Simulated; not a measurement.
# Ag2InLa, a composed functional: a self-consistent calculation at fixed positions

Program: an electronic-structure code (development build), plane waves with its own PAW datasets. The cell is disordered. It was generated, and needn't be a real material.

## Input

Lengths are in Å, energies in eV and positions fractional. Keys for the starting density, mixing and convergence are left out.

```yaml
crystal:
  lattice:
    - [3.853733, -0.19554, -0.191709]
    - [-0.131491, 4.771631, 0.491685]
    - [0.835641, 0.97125, 5.761838]
  atoms:
    - { symbol: Ag, position: [0.251399, 0.470671, 0.946279] }
    - { symbol: Ag, position: [0.871059, 0.856569, 0.693274] }
    - { symbol: In, position: [0.458027, 0.947701, 0.083931] }
    - { symbol: La, position: [0.484526, 0.370401, 0.455773] }
kpoints:
  mp_grid: { grid: [5, 4, 3], shift: [0.5, 0.0, 0.0] }
magnetization:
  spin_polarized: false
scf:
  occupations: { method: gaussian, width: 0.0623 }
  lower_state_search: "off"
hamiltonian:
  pseudopotentials: { kind: paw }
  xc: { exchange: { rpbe: 0.17, pbe: 0.83 }, correlation: lda }
basis:
  ecutwfc: 420
```

## Result

- Free energy: -27261.9486 eV per cell, -6815.4872 eV per atom (its zero depends on the PAW datasets)
- Energy extrapolated to zero smearing: -27261.9468 eV per cell
- Valence electrons: 62
- k-points at the start of the run: 31
- Spin: not polarised

Electrons near each atom are the smooth valence density's integral over a sphere (radii in Å: Ag 1.40, In 1.40, La 1.40). The spheres may overlap, only waves up to 11 Å⁻¹ are summed, and the values aren't ionic charges.

| Atom | Electrons |
|---|---|
| Ag 1 | 18.21 |
| Ag 2 | 18.13 |
| In 3 | 11.58 |
| La 4 | 8.24 |

Long-wave Fourier components of the smooth valence density, as the integral over the cell of the density times exp(-iG·r), in electrons:

| h k l | d, Å | Re | Im |
|---|---|---|---|
| 0 0 1 | 5.665 | 11.8 | 13.6 |
| 0 1 0 | 4.606 | -0.81 | 7.81 |
| 0 1 1 | 4.163 | -15.5 | 0.62 |
| 1 0 0 | 3.827 | -4.44 | -6.95 |
| 1 0 1 | 3.347 | -11.8 | -3.58 |
| 0 1 -1 | 3.180 | 2.61 | -1.06 |
| 1 -1 0 | 3.115 | 10.9 | 9.36 |
| 1 0 -1 | 3.021 | -0.12 | -29.6 |
| 1 -1 -1 | 2.842 | -7.54 | -0.63 |
| 0 0 2 | 2.833 | 6.85 | -4.71 |
| 1 1 0 | 2.798 | -7.42 | 22.5 |
| 1 1 1 | 2.793 | -24.7 | 0.98 |
| 0 1 2 | 2.767 | -2.75 | -28.9 |
| 1 -1 1 | 2.629 | -12.9 | 27.2 |

This state isn't known to be the ground state.
